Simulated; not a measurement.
# F4Bi2IEr, PBE: a self-consistent calculation at fixed positions

Program: an electronic-structure code (development build), plane waves with its own PAW datasets. The cell is a slab in vacuum. It was generated, and needn't be a real material.

## Input

Lengths are in Å, energies in eV and positions fractional. Keys for the starting density, mixing and convergence are left out.

```yaml
crystal:
  lattice:
    - [9.92854, 0.0, 0.0]
    - [-0.064276, -3.991021, 0.0]
    - [0.0, 0.0, 19.41028025]
  atoms:
    - { symbol: F, position: [0.148372, 0.501421, 0.4486666] }
    - { symbol: F, position: [0.148945, 0.034225, 0.56208772] }
    - { symbol: F, position: [0.858701, 0.470645, 0.43791228] }
    - { symbol: F, position: [0.856363, 0.014147, 0.55003387] }
    - { symbol: Bi, position: [0.255737, 0.485946, 0.55241175] }
    - { symbol: Bi, position: [0.745792, 0.52132, 0.55137229] }
    - { symbol: I, position: [0.509046, 0.028089, 0.44324245] }
    - { symbol: Er, position: [0.99878, 0.97329, 0.4427612] }
kpoints:
  mp_grid: { grid: [2, 5, 1], shift: [0.0, 0.0, 0.0] }
magnetization:
  spin_polarized: false
scf:
  occupations: { method: gaussian, width: 0.0926 }
  lower_state_search: "off"
hamiltonian:
  pseudopotentials: { kind: paw }
  xc: pbe
efield:
  axis: 3
  dipole_correction: true
basis:
  ecutwfc: 420
```

## Result

- Free energy: -47626.2869 eV per cell, -5953.2859 eV per atom (its zero depends on the PAW datasets)
- Energy extrapolated to zero smearing: -47626.1819 eV per cell
- Valence electrons: 97
- k-points at the start of the run: 6
- Spin: not polarised

Electrons near each atom are the smooth valence density's integral over a sphere (radii in Å: F 0.96, Bi 1.40, I 1.40, Er 1.40). The spheres may overlap, only waves up to 11 Å⁻¹ are summed, and the values aren't ionic charges.

| Atom | Electrons |
|---|---|
| F 1 | 6.68 |
| F 2 | 6.70 |
| F 3 | 6.67 |
| F 4 | 6.69 |
| Bi 5 | 12.69 |
| Bi 6 | 12.62 |
| I 7 | 15.00 |
| Er 8 | 19.91 |

Long-wave Fourier components of the smooth valence density, as its integral over the cell times exp(-iG·r), in electrons:

| h k l | d, Å | Re | Im |
|---|---|---|---|
| 0 0 1 | 19.410 | -90.0 | -4.10 |
| 1 0 0 | 9.927 | 20.4 | 0.84 |
| 0 0 2 | 9.705 | 70.7 | 7.53 |
| 1 0 1 | 8.838 | -17.9 | -2.64 |
| 1 0 -1 | 8.838 | -20.2 | 1.05 |
| 1 0 2 | 6.940 | 13.2 | 4.19 |
| 1 0 -2 | 6.940 | 17.1 | -2.81 |
| 0 0 3 | 6.470 | -43.5 | -9.67 |
| 1 0 3 | 5.420 | -7.31 | -5.34 |
| 1 0 -3 | 5.420 | -11.4 | 4.18 |
| 2 0 0 | 4.964 | 2.91 | -0.80 |
| 0 0 4 | 4.853 | 14.2 | 10.1 |
| 2 0 1 | 4.809 | -2.15 | -17.4 |
| 2 0 -1 | 4.809 | -2.92 | 18.9 |

This state isn't known to be the ground state.
